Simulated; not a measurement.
# O8W2Mn2, RPBE: a self-consistent calculation at fixed positions

Program: an electronic-structure code (development build), plane waves with its own PAW datasets. The cell is a slab in vacuum. It was generated, and needn't be a real material.

## Input

Lengths are in Å, energies in eV and positions fractional. Keys for the starting density, mixing and convergence are left out.

```yaml
crystal:
  lattice:
    - [4.968801, 0.0, 0.0]
    - [0.332451, 5.465355, 0.0]
    - [0.0, 0.0, 21.29116029]
  atoms:
    - { symbol: O, position: [0.253494, 0.37257, 0.432841], spin: 0.0 }
    - { symbol: O, position: [0.755672, 0.369687, 0.60077328], spin: 0.0 }
    - { symbol: O, position: [0.747951, 0.629686, 0.48394951], spin: 0.0 }
    - { symbol: O, position: [0.254152, 0.632672, 0.54941932], spin: 0.0 }
    - { symbol: O, position: [0.222643, 0.105163, 0.56047054], spin: 0.0 }
    - { symbol: O, position: [0.793827, 0.109328, 0.47368555], spin: 0.0 }
    - { symbol: O, position: [0.793773, 0.898155, 0.58683524], spin: 0.0 }
    - { symbol: O, position: [0.21884, 0.893914, 0.44273904], spin: 0.0 }
    - { symbol: W, position: [0.001666, 0.184952, 0.39922672], spin: 1.0 }
    - { symbol: W, position: [0.003493, 0.817515, 0.51604405], spin: 1.0 }
    - { symbol: Mn, position: [0.502415, 0.685247, 0.39934203], spin: 4.5 }
    - { symbol: Mn, position: [0.509116, 0.311032, 0.51572902], spin: 4.5 }
kpoints:
  mp_grid: { grid: [4, 4, 1], shift: [0.5, 0.0, 0.0] }
magnetization:
  spin_polarized: true
scf:
  occupations: { method: fermi_dirac }
hamiltonian:
  pseudopotentials: { kind: paw }
  xc: rpbe
efield:
  axis: 3
  dipole_correction: true
basis:
  ecutwfc: 420
```

## Result

- Free energy: -33144.5588 eV per cell, -2762.0466 eV per atom (its zero depends on the PAW datasets)
- Energy extrapolated to zero smearing: -33144.4535 eV per cell
- Valence electrons: 106
- k-points at the start of the run: 8
- Spin: collinear
- Total spin moment of the cell: about 1.4 μB

Electrons near each atom are the smooth valence density's integral over a sphere (radii in Å: O 0.95, W 1.40, Mn 1.40). The spheres may overlap, only waves up to 11 Å⁻¹ are summed, and the values aren't ionic charges. The spin moments are the program's own, from other spheres that don't overlap.

| Atom | Electrons | Spin moment, μB |
|---|---|---|
| O 1 | 5.72 | 0.05 |
| O 2 | 5.13 | 1.39 |
| O 3 | 5.77 | 0.04 |
| O 4 | 5.79 | 0.03 |
| O 5 | 5.41 | 0.58 |
| O 6 | 5.79 | 0.01 |
| O 7 | 5.51 | 0.33 |
| O 8 | 5.79 | 0.02 |
| W 9 | 12.63 | -0.64 |
| W 10 | 13.89 | -0.03 |
| Mn 11 | 13.92 | 3.81 |
| Mn 12 | 14.14 | -3.41 |

Long-wave Fourier components of the smooth valence density, as its integral over the cell times exp(-iG·r), in electrons:

| h k l | d, Å | Re | Im |
|---|---|---|---|
| 0 0 1 | 21.291 | -95.5 | -9.38 |
| 0 0 2 | 10.646 | 68.1 | 13.7 |
| 0 0 3 | 7.097 | -34.7 | -10.9 |
| 0 1 0 | 5.465 | 1.27 | -0.14 |
| 0 0 4 | 5.323 | 6.29 | 2.73 |
| 0 1 1 | 5.294 | -0.01 | 0.76 |
| 0 1 -1 | 5.294 | -2.62 | -0.79 |
| 1 0 0 | 4.960 | 0.60 | 0.30 |
| 0 1 2 | 4.862 | -0.68 | -1.13 |
| 0 1 -2 | 4.862 | 3.39 | 1.65 |
| 1 0 1 | 4.830 | -5.25 | 1.86 |
| 1 0 -1 | 4.830 | 4.26 | -1.47 |
| 1 0 2 | 4.496 | 7.63 | -3.85 |
| 1 0 -2 | 4.496 | -7.04 | 1.53 |

This state isn't known to be the ground state.
